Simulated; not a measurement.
# Ag2O2S2La2, ωPBEh: a self-consistent calculation at fixed positions

Program: an electronic-structure code (development build), plane waves with its own PAW datasets. The cell is strained, with displaced atoms. It was generated, and needn't be a real material.

## Input

Lengths are in Å, energies in eV and positions fractional. Keys for the starting density, mixing and convergence are left out.

```yaml
crystal:
  lattice:
    - [4.037827, -0.077214, 0.037978]
    - [-0.077214, 4.155877, 0.026111]
    - [0.084762, 0.058277, 9.115726]
  atoms:
    - { symbol: Ag, position: [0.76979, 0.255402, 0.523012] }
    - { symbol: Ag, position: [0.227746, 0.79645, 0.501035] }
    - { symbol: O, position: [0.697011, 0.190207, 0.991177] }
    - { symbol: O, position: [0.237035, 0.732466, 0.980396] }
    - { symbol: S, position: [0.225373, 0.250513, 0.687444] }
    - { symbol: S, position: [0.754939, 0.747147, 0.291512] }
    - { symbol: La, position: [0.251674, 0.213015, 0.106328] }
    - { symbol: La, position: [0.741619, 0.761552, 0.871196] }
kpoints:
  mp_grid: { grid: [3, 3, 1], shift: [0, 0, 0] }
magnetization:
  spin_polarized: false
scf:
  occupations: { method: fermi_dirac, width: 0.0128 }
hamiltonian:
  pseudopotentials: { kind: paw }
  xc: wpbeh
basis:
  ecutwfc: 420
```

## Result

The hybrid ran on the mesh above. Its free energy and density were then corrected to a 5×4×2 mesh, by adding the change that a PBE run showed between the two meshes.

- Free energy: -30634.5143 eV per cell, -3829.3143 eV per atom (its zero depends on the PAW datasets)
- Valence electrons: 84
- k-points at the start of the run: 5
- Spin: not polarised

Electrons near each atom are the smooth valence density's integral over a sphere (radii in Å: Ag 1.40, O 0.95, S 1.32, La 1.40). The spheres may overlap, only waves up to 11 Å⁻¹ are summed, and the values aren't ionic charges.

| Atom | Electrons |
|---|---|
| Ag 1 | 18.11 |
| Ag 2 | 18.05 |
| O 3 | 5.88 |
| O 4 | 5.82 |
| S 5 | 5.40 |
| S 6 | 5.25 |
| La 7 | 8.35 |
| La 8 | 8.40 |

Long-wave Fourier components of the smooth valence density, as its integral over the cell times exp(-iG·r), in electrons:

| h k l | d, Å | Re | Im |
|---|---|---|---|
| 0 0 1 | 9.114 | -13.6 | 4.49 |
| 0 0 2 | 4.557 | 35.9 | -3.44 |
| 0 1 0 | 4.153 | 7.02 | -0.07 |
| 1 0 0 | 4.035 | 3.03 | -0.18 |
| 0 1 1 | 3.798 | 0.17 | 0.33 |
| 0 1 -1 | 3.761 | -2.31 | 1.25 |
| 1 0 1 | 3.716 | -7.63 | 0.23 |
| 1 0 -1 | 3.664 | -3.41 | -0.68 |
| 0 1 2 | 3.090 | -11.0 | -1.94 |
| 1 0 2 | 3.050 | -5.53 | -3.28 |
| 0 1 -2 | 3.050 | 20.2 | -0.87 |
| 0 0 3 | 3.038 | -16.0 | 7.96 |
| 1 0 -2 | 2.993 | 8.77 | -1.24 |
| 1 -1 0 | 2.951 | -20.2 | -3.95 |

This state isn't known to be the ground state.
